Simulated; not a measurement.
# Al4O6, r2SCAN: a self-consistent calculation at fixed positions

Program: an electronic-structure code (development build), plane waves with its own PAW datasets. The cell is strained, with displaced atoms. It was generated, and needn't be a real material.

## Input

Lengths are in Å, energies in eV and positions fractional. Keys for the starting density, mixing and convergence are left out.

```yaml
crystal:
  lattice:
    - [4.697159, -0.002481, 0.002437]
    - [-2.350728, 4.090923, 0.002586]
    - [0.003652, -2.722451, 4.294975]
  atoms:
    - { symbol: Al, position: [0.361884, 0.724119, 0.050734] }
    - { symbol: Al, position: [0.214588, 0.360952, 0.465535] }
    - { symbol: Al, position: [0.651991, 0.278077, 0.924728] }
    - { symbol: Al, position: [0.861637, 0.715448, 0.575418] }
    - { symbol: O, position: [0.526342, 0.43229, 0.702775] }
    - { symbol: O, position: [0.225154, 0.796487, 0.774167] }
    - { symbol: O, position: [0.983954, 0.235087, 0.790757] }
    - { symbol: O, position: [0.444293, 0.496755, 0.243819] }
    - { symbol: O, position: [0.791667, 0.169367, 0.248763] }
    - { symbol: O, position: [0.086174, 0.868013, 0.268428] }
kpoints:
  mp_grid: { grid: [5, 5, 4], shift: [0.5, 0.0, 0.0] }
magnetization:
  spin_polarized: false
scf:
  occupations: { method: fermi_dirac }
  lower_state_search: "off"
hamiltonian:
  pseudopotentials: { kind: paw }
  xc: r2scan
total_charge: -2
basis:
  ecutwfc: 500
```

## Result

- Free energy: -5554.8024 eV per cell, -555.4802 eV per atom (its zero depends on the PAW datasets)
- Energy extrapolated to zero smearing: -5554.7765 eV per cell
- Valence electrons: 50
- k-points at the start of the run: 51
- Spin: not polarised

Electrons near each atom are the smooth valence density's integral over a sphere (radii in Å: Al 1.40, O 0.95). The spheres may overlap, only waves up to 11 Å⁻¹ are summed, and the values aren't ionic charges.

| Atom | Electrons |
|---|---|
| Al 1 | 4.62 |
| Al 2 | 5.67 |
| Al 3 | 4.01 |
| Al 4 | 4.02 |
| O 5 | 6.12 |
| O 6 | 6.13 |
| O 7 | 6.08 |
| O 8 | 6.05 |
| O 9 | 5.99 |
| O 10 | 5.99 |

Long-wave Fourier components of the smooth valence density, as its integral over the cell times exp(-iG·r), in electrons:

| h k l | d, Å | Re | Im |
|---|---|---|---|
| 0 0 1 | 4.298 | 0.12 | 0.17 |
| 0 1 -1 | 3.896 | 0.30 | 2.73 |
| 1 -1 0 | 3.886 | 1.60 | 0.49 |
| 1 0 0 | 3.885 | 1.23 | -3.20 |
| 0 1 0 | 3.456 | -2.56 | -2.73 |
| 1 -1 1 | 3.445 | -2.74 | -0.26 |
| 1 0 -1 | 3.439 | -2.29 | -0.39 |
| 1 0 1 | 2.529 | 4.64 | -0.55 |
| 0 1 -2 | 2.529 | 1.26 | -1.58 |
| 1 -1 -1 | 2.528 | -2.08 | 4.09 |
| 1 -2 1 | 2.359 | -11.9 | 1.24 |
| 1 1 -1 | 2.357 | -6.79 | 1.67 |
| 2 -1 0 | 2.349 | -12.5 | 1.44 |
| 0 1 1 | 2.183 | 1.55 | -2.56 |

This state isn't known to be the ground state.
